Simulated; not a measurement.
# Pr, PBE: a self-consistent calculation at fixed positions

Program: an electronic-structure code (development build), plane waves with its own PAW datasets. The cell matches entry 1538756 of the Crystallography Open Database, at 1.035 times its volume per atom.

## Input

Lengths are in Å, energies in eV and positions fractional. Keys for the starting density, mixing and convergence are left out.

```yaml
crystal:
  lattice:
    - [-1.927094, 1.927094, 1.927094]
    - [1.927094, -1.927094, 1.927094]
    - [1.927094, 1.927094, -1.927094]
  atoms:
    - { symbol: Pr, position: [0.0, 0.0, 0.0] }
kpoints:
  mp_grid: { grid: [7, 7, 7], shift: [0.5, 0.5, 0.5] }
magnetization:
  spin_polarized: false
scf:
  occupations: { method: fermi_dirac }
  lower_state_search: "off"
hamiltonian:
  pseudopotentials: { kind: paw }
  xc: pbe
basis:
  ecutwfc: 420
```

## Result

- Free energy: -6934.0420 eV per cell, -6934.0420 eV per atom (its zero depends on the PAW datasets)
- Energy extrapolated to zero smearing: -6933.8820 eV per cell
- Valence electrons: 13
- k-points at the start of the run: 20
- Spin: not polarised

Electrons near each atom are the smooth valence density's integral over a sphere (radii in Å: Pr 1.40). The spheres may overlap, only waves up to 11 Å⁻¹ are summed, and the values aren't ionic charges.

| Atom | Electrons |
|---|---|
| Pr 1 | 10.60 |

Long-wave Fourier components of the smooth valence density, as its integral over the cell times exp(-iG·r), in electrons:

| h k l | d, Å | Re | Im |
|---|---|---|---|
| 0 0 1 | 2.725 | 4.77 | 0.00 |
| 0 1 0 | 2.725 | 4.77 | 0.00 |
| 0 1 -1 | 2.725 | 4.77 | 0.00 |
| 1 0 0 | 2.725 | 4.77 | 0.00 |
| 1 0 -1 | 2.725 | 4.77 | 0.00 |
| 1 -1 0 | 2.725 | 4.77 | 0.00 |
| 1 1 -1 | 1.927 | 2.17 | 0.00 |
| 1 -1 1 | 1.927 | 2.17 | 0.00 |
| 1 -1 -1 | 1.927 | 2.17 | 0.00 |
| 0 1 1 | 1.573 | 0.79 | 0.00 |
| 0 1 -2 | 1.573 | 0.79 | 0.00 |
| 1 0 1 | 1.573 | 0.79 | 0.00 |
| 1 0 -2 | 1.573 | 0.79 | 0.00 |
| 1 -2 0 | 1.573 | 0.79 | 0.00 |

This state isn't known to be the ground state.
